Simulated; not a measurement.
# Tl4Pd2Sr2, PBE: a self-consistent calculation at fixed positions

Program: an electronic-structure code (development build), plane waves with its own PAW datasets. The cell is strained, with displaced atoms. It was generated, and needn't be a real material.

## Input

Lengths are in Å, energies in eV and positions fractional. Keys for the starting density, mixing and convergence are left out.

```yaml
crystal:
  lattice:
    - [4.631808, -0.090157, 0.074374]
    - [2.426274, -5.299952, 0.077636]
    - [-0.134786, 0.05988, -7.865601]
  atoms:
    - { symbol: Tl, position: [0.210862, 0.698229, 0.449908] }
    - { symbol: Tl, position: [0.894435, 0.319407, 0.958559] }
    - { symbol: Tl, position: [0.897037, 0.312323, 0.552298] }
    - { symbol: Tl, position: [0.124036, 0.751918, 0.058836] }
    - { symbol: Pd, position: [0.28261, 0.420469, 0.776572] }
    - { symbol: Pd, position: [0.640756, 0.552274, 0.245377] }
    - { symbol: Sr, position: [0.426435, 0.110575, 0.24602] }
    - { symbol: Sr, position: [0.502897, 0.91636, 0.746174] }
kpoints:
  mp_grid: { grid: [4, 4, 3], shift: [0.5, 0.0, 0.5] }
magnetization:
  spin_polarized: false
scf:
  occupations: { method: fermi_dirac, width: 0.0326 }
  lower_state_search: "off"
hamiltonian:
  pseudopotentials: { kind: paw }
  xc: pbe
basis:
  ecutwfc: 420
```

## Result

- Free energy: -66811.9727 eV per cell, -8351.4966 eV per atom (its zero depends on the PAW datasets)
- Energy extrapolated to zero smearing: -66811.9673 eV per cell
- Valence electrons: 108
- k-points at the start of the run: 24
- Spin: not polarised

Electrons near each atom are the smooth valence density's integral over a sphere (radii in Å: Tl 1.40, Pd 1.40, Sr 1.40). The spheres may overlap, only waves up to 11 Å⁻¹ are summed, and the values aren't ionic charges.

| Atom | Electrons |
|---|---|
| Tl 1 | 11.49 |
| Tl 2 | 11.49 |
| Tl 3 | 11.42 |
| Tl 4 | 11.45 |
| Pd 5 | 17.41 |
| Pd 6 | 17.56 |
| Sr 7 | 8.11 |
| Sr 8 | 8.16 |

Long-wave Fourier components of the smooth valence density, as its integral over the cell times exp(-iG·r), in electrons:

| h k l | d, Å | Re | Im |
|---|---|---|---|
| 0 0 1 | 7.862 | 3.32 | -1.28 |
| 0 1 0 | 5.251 | -27.8 | -2.28 |
| 0 1 -1 | 4.396 | -15.3 | -1.46 |
| 0 1 1 | 4.338 | 15.2 | -0.42 |
| 1 1 0 | 4.298 | 7.90 | -7.91 |
| 1 0 0 | 4.173 | -0.64 | -9.83 |
| 0 0 2 | 3.931 | -10.9 | 1.38 |
| 1 1 -1 | 3.830 | 11.1 | 14.4 |
| 1 0 -1 | 3.723 | -10.2 | -5.81 |
| 1 1 1 | 3.715 | -14.8 | -8.36 |
| 1 0 1 | 3.650 | 16.0 | 6.76 |
| 0 1 -2 | 3.169 | 4.78 | 6.69 |
| 0 1 2 | 3.126 | 9.03 | -2.30 |
| 1 1 -2 | 2.955 | 22.4 | -1.79 |

This state isn't known to be the ground state.
